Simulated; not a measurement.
# O2Si4N4, PBE: a self-consistent calculation at fixed positions

Program: an electronic-structure code (development build), plane waves with its own PAW datasets. The cell is strained, with displaced atoms. It was generated, and needn't be a real material.

## Input

Lengths are in Å, energies in eV and positions fractional. Keys for the starting density, mixing and convergence are left out.

```yaml
crystal:
  lattice:
    - [4.356421, 2.707238, -0.038224]
    - [4.350675, -2.697915, 0.007313]
    - [0.016855, 0.040291, -4.781018]
  atoms:
    - { symbol: O, position: [0.22709, 0.748116, 0.773105] }
    - { symbol: O, position: [0.751339, 0.249341, 0.277744] }
    - { symbol: Si, position: [0.367246, 0.024607, 0.743515] }
    - { symbol: Si, position: [0.651942, 0.991754, 0.194734] }
    - { symbol: Si, position: [0.963026, 0.671827, 0.729268] }
    - { symbol: Si, position: [0.041113, 0.294552, 0.176568] }
    - { symbol: "N", position: [0.330211, 0.110358, 0.334489] }
    - { symbol: "N", position: [0.653993, 0.901566, 0.888307] }
    - { symbol: "N", position: [0.932529, 0.685116, 0.395087] }
    - { symbol: "N", position: [0.085544, 0.375369, 0.84676] }
kpoints:
  mp_grid: { grid: [4, 4, 4], shift: [0.5, 0.5, 0.0] }
magnetization:
  spin_polarized: false
scf:
  occupations: { method: methfessel_paxton, width: 0.2034 }
  lower_state_search: "off"
hamiltonian:
  pseudopotentials: { kind: paw }
  xc: pbe
basis:
  ecutwfc: 420
```

## Result

- Free energy: -5218.0316 eV per cell, -521.8032 eV per atom (its zero depends on the PAW datasets)
- Energy extrapolated to zero smearing: -5218.0316 eV per cell
- Valence electrons: 48
- k-points at the start of the run: 32
- Spin: not polarised

Electrons near each atom are the smooth valence density's integral over a sphere (radii in Å: O 0.95, Si 1.40, N 1.02). The spheres may overlap, only waves up to 11 Å⁻¹ are summed, and the values aren't ionic charges.

| Atom | Electrons |
|---|---|
| O 1 | 5.87 |
| O 2 | 5.91 |
| Si 3 | 5.49 |
| Si 4 | 6.76 |
| Si 5 | 7.82 |
| Si 6 | 6.08 |
| N 7 | 5.44 |
| N 8 | 5.77 |
| N 9 | 5.19 |
| N 10 | 5.57 |

Long-wave Fourier components of the smooth valence density, as its integral over the cell times exp(-iG·r), in electrons:

| h k l | d, Å | Re | Im |
|---|---|---|---|
| 0 0 1 | 4.780 | 1.24 | 0.17 |
| 1 0 0 | 4.596 | 5.48 | -0.55 |
| 0 1 0 | 4.588 | 4.48 | 0.46 |
| 1 1 0 | 4.354 | -9.84 | 2.74 |
| 1 0 1 | 3.343 | 6.81 | 1.85 |
| 0 1 -1 | 3.328 | 11.4 | 1.62 |
| 0 1 1 | 3.293 | -9.54 | -2.70 |
| 1 0 -1 | 3.284 | -9.63 | -1.10 |
| 1 1 1 | 3.230 | -2.01 | -1.98 |
| 1 1 -1 | 3.208 | -0.74 | 0.07 |
| 1 -1 0 | 2.702 | -9.44 | -0.35 |
| 2 1 0 | 2.559 | -4.38 | 1.97 |
| 1 2 0 | 2.555 | -7.52 | -0.06 |
| 0 0 2 | 2.390 | -9.81 | 12.6 |

This state isn't known to be the ground state.
